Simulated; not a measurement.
# Pb6Sb2, a composed functional: a self-consistent calculation at fixed positions

Program: an electronic-structure code (development build), plane waves with its own PAW datasets. The cell is a known structure type with other elements put in, at an estimated volume. It was generated, and needn't be a real material.

## Input

Lengths are in Å, energies in eV and positions fractional. Keys for the starting density, mixing and convergence are left out.

```yaml
crystal:
  lattice:
    - [6.764224, 0.0, 0.0]
    - [0.0, 5.476876, 0.0]
    - [0.0, 0.0, 5.917284]
  atoms:
    - { symbol: Pb, position: [0.25, 0.0, 0.833] }
    - { symbol: Pb, position: [0.75, 0.0, 0.833] }
    - { symbol: Pb, position: [0.75, 0.5, 0.167] }
    - { symbol: Pb, position: [0.25, 0.5, 0.167] }
    - { symbol: Sb, position: [0.0, 0.0, 0.333] }
    - { symbol: Sb, position: [0.5, 0.5, 0.667] }
    - { symbol: Pb, position: [0.0, 0.5, 0.667] }
    - { symbol: Pb, position: [0.5, 0.0, 0.333] }
kpoints:
  mp_grid: { grid: [3, 4, 3], shift: [0.0, 0.0, 0.0] }
magnetization:
  spin_polarized: false
scf:
  occupations: { method: fermi_dirac }
  lower_state_search: "off"
hamiltonian:
  pseudopotentials: { kind: paw }
  xc: { exchange: { rpw86: 0.24, pbe: 0.76 }, correlation: lda }
basis:
  ecutwfc: 420
```

## Result

- Free energy: -85248.2322 eV per cell, -10656.0290 eV per atom (its zero depends on the PAW datasets)
- Energy extrapolated to zero smearing: -85248.1442 eV per cell
- Valence electrons: 114
- k-points at the start of the run: 12
- Spin: not polarised

Electrons near each atom are the smooth valence density's integral over a sphere (radii in Å: Pb 1.40, Sb 1.40). The spheres may overlap, only waves up to 11 Å⁻¹ are summed, and the values aren't ionic charges.

| Atom | Electrons |
|---|---|
| Pb 1 | 12.06 |
| Pb 2 | 12.06 |
| Pb 3 | 12.06 |
| Pb 4 | 12.06 |
| Sb 5 | 13.10 |
| Sb 6 | 13.10 |
| Pb 7 | 12.06 |
| Pb 8 | 12.06 |

Long-wave Fourier components of the smooth valence density, as its integral over the cell times exp(-iG·r), in electrons:

| h k l | d, Å | Re | Im |
|---|---|---|---|
| 0 0 1 | 5.917 | -1.18 | 0.00 |
| 1 0 1 | 4.454 | 0.00 | -2.22 |
| 1 0 -1 | 4.454 | 0.00 | 2.22 |
| 1 1 0 | 4.256 | 2.61 | 0.00 |
| 1 -1 0 | 4.256 | 2.61 | 0.00 |
| 0 1 1 | 4.019 | 0.00 | -2.26 |
| 0 1 -1 | 4.019 | 0.00 | 2.26 |
| 1 1 1 | 3.455 | -1.36 | 0.00 |
| 1 1 -1 | 3.455 | -1.36 | 0.00 |
| 1 -1 1 | 3.455 | -1.36 | 0.00 |
| 1 -1 -1 | 3.455 | -1.36 | 0.00 |
| 2 0 0 | 3.382 | 2.79 | 0.00 |
| 0 0 2 | 2.959 | -31.1 | 0.00 |
| 2 0 1 | 2.936 | -30.6 | 0.00 |

This state isn't known to be the ground state.
